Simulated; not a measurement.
# Sn2, PBEsol: a self-consistent calculation at fixed positions

Program: an electronic-structure code (development build), plane waves with its own PAW datasets. The cell matches entry 9008568 of the Crystallography Open Database, at 0.984 times its volume per atom.

## Input

Lengths are in Å, energies in eV and positions fractional. Keys for the starting density, mixing and convergence are left out.

```yaml
crystal:
  lattice:
    - [0.0, 3.22765918, 3.22765918]
    - [3.22765918, 0.0, 3.22765918]
    - [3.22765918, 3.22765918, 0.0]
  atoms:
    - { symbol: Sn, position: [0.0, 0.0, 0.0] }
    - { symbol: Sn, position: [0.25, 0.25, 0.25] }
kpoints:
  mp_grid: { grid: [5, 5, 5], shift: [0.0, 0.0, 0.0] }
magnetization:
  spin_polarized: false
scf:
  occupations: { method: fermi_dirac }
  lower_state_search: "off"
hamiltonian:
  pseudopotentials: { kind: paw }
  xc: pbesol
basis:
  ecutwfc: 420
```

## Result

- Free energy: -11899.4173 eV per cell, -5949.7086 eV per atom (its zero depends on the PAW datasets)
- Energy extrapolated to zero smearing: -11899.4115 eV per cell
- Valence electrons: 28
- k-points at the start of the run: 10
- Spin: not polarised

Electrons near each atom are the smooth valence density's integral over a sphere (radii in Å: Sn 1.40). The spheres may overlap, only waves up to 11 Å⁻¹ are summed, and the values aren't ionic charges.

| Atom | Electrons |
|---|---|
| Sn 1 | 12.34 |
| Sn 2 | 12.34 |

Long-wave Fourier components of the smooth valence density, as its integral over the cell times exp(-iG·r), in electrons:

| h k l | d, Å | Re | Im |
|---|---|---|---|
| 0 1 0 | 3.727 | 9.61 | -9.61 |
| 1 0 0 | 3.727 | 9.61 | -9.61 |
| 0 0 1 | 3.727 | 9.61 | -9.61 |
| 1 1 1 | 3.727 | 9.61 | 9.61 |
| 0 1 -1 | 2.282 | 12.3 | 0.00 |
| 1 0 -1 | 2.282 | 12.3 | 0.00 |
| 1 2 1 | 2.282 | 12.3 | 0.00 |
| 1 -1 0 | 2.282 | 12.3 | 0.00 |
| 2 1 1 | 2.282 | 12.3 | 0.00 |
| 1 1 2 | 2.282 | 12.3 | 0.00 |
| 0 2 1 | 1.946 | 4.96 | 4.96 |
| 1 1 -1 | 1.946 | 4.96 | -4.96 |
| 1 2 0 | 1.946 | 4.96 | 4.96 |
| 1 -1 1 | 1.946 | 4.96 | -4.96 |

This state isn't known to be the ground state.
